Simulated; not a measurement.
# Fe4As4S4, r2SCAN: a self-consistent calculation at fixed positions

Program: an electronic-structure code (development build), plane waves with its own PAW datasets. The cell is a slab in vacuum. It was generated, and needn't be a real material.

## Input

Lengths are in Å, energies in eV and positions fractional. Keys for the starting density, mixing and convergence are left out.

```yaml
crystal:
  lattice:
    - [5.906154, 0.0, 0.0]
    - [0.155644, 5.505618, 0.0]
    - [0.0, 0.0, 17.425784]
  atoms:
    - { symbol: Fe, position: [0.950691, 0.936255, 0.250055] }
    - { symbol: Fe, position: [0.654219, 0.996243, 0.070823] }
    - { symbol: Fe, position: [0.143178, 0.500198, 0.079351] }
    - { symbol: Fe, position: [0.461151, 0.451248, 0.222418] }
    - { symbol: As, position: [0.844631, 0.319287, 0.261134] }
    - { symbol: As, position: [0.810381, 0.59995, 0.047054] }
    - { symbol: As, position: [0.000783, 0.102186, 0.118056] }
    - { symbol: As, position: [0.592263, 0.836376, 0.203611] }
    - { symbol: S, position: [0.095778, 0.623383, 0.200065] }
    - { symbol: S, position: [0.543521, 0.36306, 0.088681] }
    - { symbol: S, position: [0.272713, 0.905403, 0.053115] }
    - { symbol: S, position: [0.385017, 0.111266, 0.264465] }
kpoints:
  mp_grid: { grid: [3, 3, 1], shift: [0.5, 0.5, 0.0] }
magnetization:
  spin_polarized: false
scf:
  occupations: { method: fermi_dirac, width: 0.0131 }
  lower_state_search: "off"
hamiltonian:
  pseudopotentials: { kind: paw }
  xc: r2scan
basis:
  ecutwfc: 500
```

## Result

- Free energy: -41021.0394 eV per cell, -3418.4200 eV per atom (its zero depends on the PAW datasets)
- Energy extrapolated to zero smearing: -41021.0330 eV per cell
- Valence electrons: 148
- k-points at the start of the run: 5
- Spin: not polarised

Electrons near each atom are the smooth valence density's integral over a sphere (radii in Å: Fe 1.40, As 1.40, S 1.32). The spheres may overlap, only waves up to 11 Å⁻¹ are summed, and the values aren't ionic charges.

| Atom | Electrons |
|---|---|
| Fe 1 | 16.11 |
| Fe 2 | 16.11 |
| Fe 3 | 16.08 |
| Fe 4 | 16.11 |
| As 5 | 14.10 |
| As 6 | 14.43 |
| As 7 | 14.32 |
| As 8 | 14.38 |
| S 9 | 5.59 |
| S 10 | 5.61 |
| S 11 | 5.41 |
| S 12 | 5.54 |

Long-wave Fourier components of the smooth valence density, as its integral over the cell times exp(-iG·r), in electrons:

| h k l | d, Å | Re | Im |
|---|---|---|---|
| 0 0 1 | 17.426 | 70.9 | -105 |
| 0 0 2 | 8.713 | -27.6 | -68.1 |
| 1 0 0 | 5.904 | 10.0 | 22.6 |
| 0 0 3 | 5.809 | -10.4 | -2.21 |
| 1 0 1 | 5.592 | 21.3 | 3.93 |
| 1 0 -1 | 5.592 | -9.60 | 14.5 |
| 0 1 0 | 5.506 | 1.92 | 0.14 |
| 0 1 1 | 5.250 | -5.85 | 1.87 |
| 0 1 -1 | 5.250 | 1.33 | 10.1 |
| 1 0 2 | 4.888 | 9.06 | -7.86 |
| 1 0 -2 | 4.888 | -0.95 | -0.77 |
| 0 1 2 | 4.654 | -2.16 | 6.69 |
| 0 1 -2 | 4.654 | -9.84 | 7.92 |
| 0 0 4 | 4.356 | 27.9 | -27.0 |

This state isn't known to be the ground state.
